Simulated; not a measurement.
# As2Cu2, RPBE: a self-consistent calculation at fixed positions

Program: an electronic-structure code (development build), plane waves with its own PAW datasets. The cell is a known structure type with other elements put in, at an estimated volume. It was generated, and needn't be a real material.

## Input

Lengths are in Å, energies in eV and positions fractional. Keys for the starting density, mixing and convergence are left out.

```yaml
crystal:
  lattice:
    - [2.53472733, 2.53472733, 5.06945466]
    - [-2.53472733, 2.53472733, 0.0]
    - [2.53472733, 2.53472733, 0.0]
  atoms:
    - { symbol: As, position: [0.25, 0.0, 0.25] }
    - { symbol: As, position: [0.75, 0.5, 0.25] }
    - { symbol: Cu, position: [0.0, 0.0, 0.0], spin: 1, spin_axis: [-0.29594, -0.91769, -0.26508] }
    - { symbol: Cu, position: [0.5, 0.5, 0.0], spin: 1, spin_axis: [-0.14254, 0.98907, -0.0377] }
kpoints:
  mp_grid: { grid: [4, 5, 6], shift: [0.5, 0.0, 0.0] }
magnetization:
  noncollinear: true
  spin_orbit: false
scf:
  occupations: { method: methfessel_paxton, width: 0.0422 }
hamiltonian:
  pseudopotentials: { kind: paw }
  xc: rpbe
basis:
  ecutwfc: 420
```

## Result

- Free energy: -22982.2202 eV per cell, -5745.5551 eV per atom (its zero depends on the PAW datasets)
- Energy extrapolated to zero smearing: -22982.2202 eV per cell
- Valence electrons: 68
- k-points at the start of the run: 36
- Spin: spinor wavefunctions, with every site's spin moment under 0.01 μB

Electrons near each atom are the smooth valence density's integral over a sphere (radii in Å: As 1.40, Cu 1.40). The spheres may overlap, only waves up to 11 Å⁻¹ are summed, and the values aren't ionic charges.

| Atom | Electrons |
|---|---|
| As 1 | 14.55 |
| As 2 | 14.55 |
| Cu 3 | 19.31 |
| Cu 4 | 19.31 |

Long-wave Fourier components of the smooth valence density, as its integral over the cell times exp(-iG·r), in electrons:

| h k l | d, Å | Re | Im |
|---|---|---|---|
| 0 0 1 | 2.927 | 28.7 | -19.7 |
| 1 1 0 | 2.927 | 28.7 | -19.7 |
| 1 -1 0 | 2.927 | 28.7 | -19.7 |
| 2 0 1 | 2.927 | 28.7 | 19.7 |
| 1 1 1 | 2.535 | 8.86 | 0.00 |
| 1 -1 1 | 2.535 | 8.86 | 0.00 |
| 2 0 0 | 2.535 | 8.86 | -0.01 |
| 0 2 0 | 1.792 | 33.3 | 0.00 |
| 1 1 -1 | 1.792 | 33.3 | 0.00 |
| 1 -1 -1 | 1.792 | 33.3 | 0.00 |
| 2 0 2 | 1.792 | 33.3 | 0.00 |
| 3 1 1 | 1.792 | 33.3 | 0.00 |
| 3 -1 1 | 1.792 | 33.3 | 0.00 |
| 0 2 1 | 1.528 | 17.4 | -10.4 |

This state isn't known to be the ground state.
